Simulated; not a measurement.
# In, r2SCAN: a self-consistent calculation at fixed positions

Program: an electronic-structure code (development build), plane waves with its own PAW datasets. The system is an isolated atom, molecule or cluster in a periodic box.

## Input

Lengths are in Å, energies in eV and positions fractional. Keys for the starting density, mixing and convergence are left out.

```yaml
crystal:
  lattice:
    - [11.634897, 0.0, 0.0]
    - [0.0, 10.651442, 0.0]
    - [0.0, 0.0, 10.912192]
  atoms:
    - { symbol: In, position: [0.712347, 0.753337, 0.865527] }
kpoints:
  mp_grid: { grid: [1, 1, 1], shift: [0.0, 0.0, 0.0] }
magnetization:
  spin_polarized: false
scf:
  occupations: { method: fermi_dirac }
  lower_state_search: "off"
hamiltonian:
  pseudopotentials: { kind: paw }
  xc: r2scan
basis:
  ecutwfc: 500
```

## Result

- Free energy: -5609.1888 eV per cell, -5609.1888 eV per atom (its zero depends on the PAW datasets)
- Energy extrapolated to zero smearing: -5609.0537 eV per cell
- Valence electrons: 13
- k-points at the start of the run: 1
- Spin: not polarised

Electrons near each atom are the smooth valence density's integral over a sphere (radii in Å: In 1.40). The spheres may overlap, only waves up to 11 Å⁻¹ are summed, and the values aren't ionic charges.

| Atom | Electrons |
|---|---|
| In 1 | 11.23 |

Long-wave Fourier components of the smooth valence density, as its integral over the cell times exp(-iG·r), in electrons:

| h k l | d, Å | Re | Im |
|---|---|---|---|
| 1 0 0 | 11.635 | -2.90 | 12.0 |
| 0 0 1 | 10.912 | 8.17 | 9.20 |
| 0 1 0 | 10.651 | 0.26 | 12.3 |
| 1 0 1 | 7.959 | -10.4 | 5.52 |
| 1 0 -1 | 7.959 | 6.72 | 9.65 |
| 1 1 0 | 7.856 | -11.5 | -2.51 |
| 1 -1 0 | 7.856 | 11.3 | 2.99 |
| 0 1 1 | 7.622 | -8.56 | 7.92 |
| 0 1 -1 | 7.622 | 8.88 | 7.55 |
| 1 1 1 | 6.376 | -5.46 | -9.75 |
| 1 1 -1 | 6.376 | -9.03 | 6.58 |
| 1 -1 1 | 6.376 | 5.04 | 9.97 |
| 1 -1 -1 | 6.376 | 9.30 | -6.19 |
| 2 0 0 | 5.817 | -9.67 | -4.95 |

This state isn't known to be the ground state.
